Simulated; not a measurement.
# In2ZnTe4, PBE: a self-consistent calculation at fixed positions

Program: an electronic-structure code (development build), plane waves with its own PAW datasets. The cell matches entry 1537378 of the Crystallography Open Database, at 1.024 times its volume per atom.

## Input

Lengths are in Å, energies in eV and positions fractional. Keys for the starting density, mixing and convergence are left out.

```yaml
crystal:
  lattice:
    - [0.0, 6.171014, 0.0]
    - [6.171014, 0.0, 0.0]
    - [3.085507, 3.085507, -6.168998]
  atoms:
    - { symbol: In, position: [0.5, 0.5, 0.0] }
    - { symbol: In, position: [0.75, 0.25, 0.5] }
    - { symbol: Zn, position: [0.0, 0.0, 0.0] }
    - { symbol: Te, position: [0.375, 0.375, 0.75] }
    - { symbol: Te, position: [0.625, 0.125, 0.25] }
    - { symbol: Te, position: [0.875, 0.875, 0.75] }
    - { symbol: Te, position: [0.125, 0.625, 0.25] }
kpoints:
  mp_grid: { grid: [3, 3, 3], shift: [0.0, 0.0, 0.0] }
magnetization:
  spin_polarized: false
scf:
  occupations: { method: fermi_dirac }
  lower_state_search: "off"
hamiltonian:
  pseudopotentials: { kind: paw }
  xc: pbe
basis:
  ecutwfc: 420
```

## Result

- Free energy: -42436.2569 eV per cell, -6062.3224 eV per atom (its zero depends on the PAW datasets)
- Energy extrapolated to zero smearing: -42436.2566 eV per cell
- Valence electrons: 102
- k-points at the start of the run: 6
- Spin: not polarised

Electrons near each atom are the smooth valence density's integral over a sphere (radii in Å: In 1.40, Zn 1.40, Te 1.40). The spheres may overlap, only waves up to 11 Å⁻¹ are summed, and the values aren't ionic charges.

| Atom | Electrons |
|---|---|
| In 1 | 11.65 |
| In 2 | 11.67 |
| Zn 3 | 11.20 |
| Te 4 | 14.21 |
| Te 5 | 14.21 |
| Te 6 | 14.21 |
| Te 7 | 14.21 |

Long-wave Fourier components of the smooth valence density, as its integral over the cell times exp(-iG·r), in electrons:

| h k l | d, Å | Re | Im |
|---|---|---|---|
| 0 0 1 | 6.169 | 10.8 | 0.00 |
| 0 1 0 | 5.519 | -0.14 | -10.6 |
| 0 1 1 | 5.519 | -0.14 | 10.6 |
| 1 0 0 | 5.519 | -0.14 | 10.6 |
| 1 0 1 | 5.519 | -0.14 | -10.6 |
| 1 1 1 | 4.364 | 9.71 | 0.00 |
| 1 -1 0 | 4.364 | 9.71 | 0.00 |
| 1 1 0 | 3.562 | 26.4 | 43.1 |
| 1 1 2 | 3.562 | 26.4 | -43.1 |
| 1 -1 1 | 3.562 | 26.4 | 43.1 |
| 1 -1 -1 | 3.562 | 26.4 | -43.1 |
| 0 1 2 | 3.422 | 0.65 | -8.21 |
| 0 1 -1 | 3.422 | 0.65 | 8.21 |
| 1 0 2 | 3.422 | 0.65 | 8.21 |

This state isn't known to be the ground state.
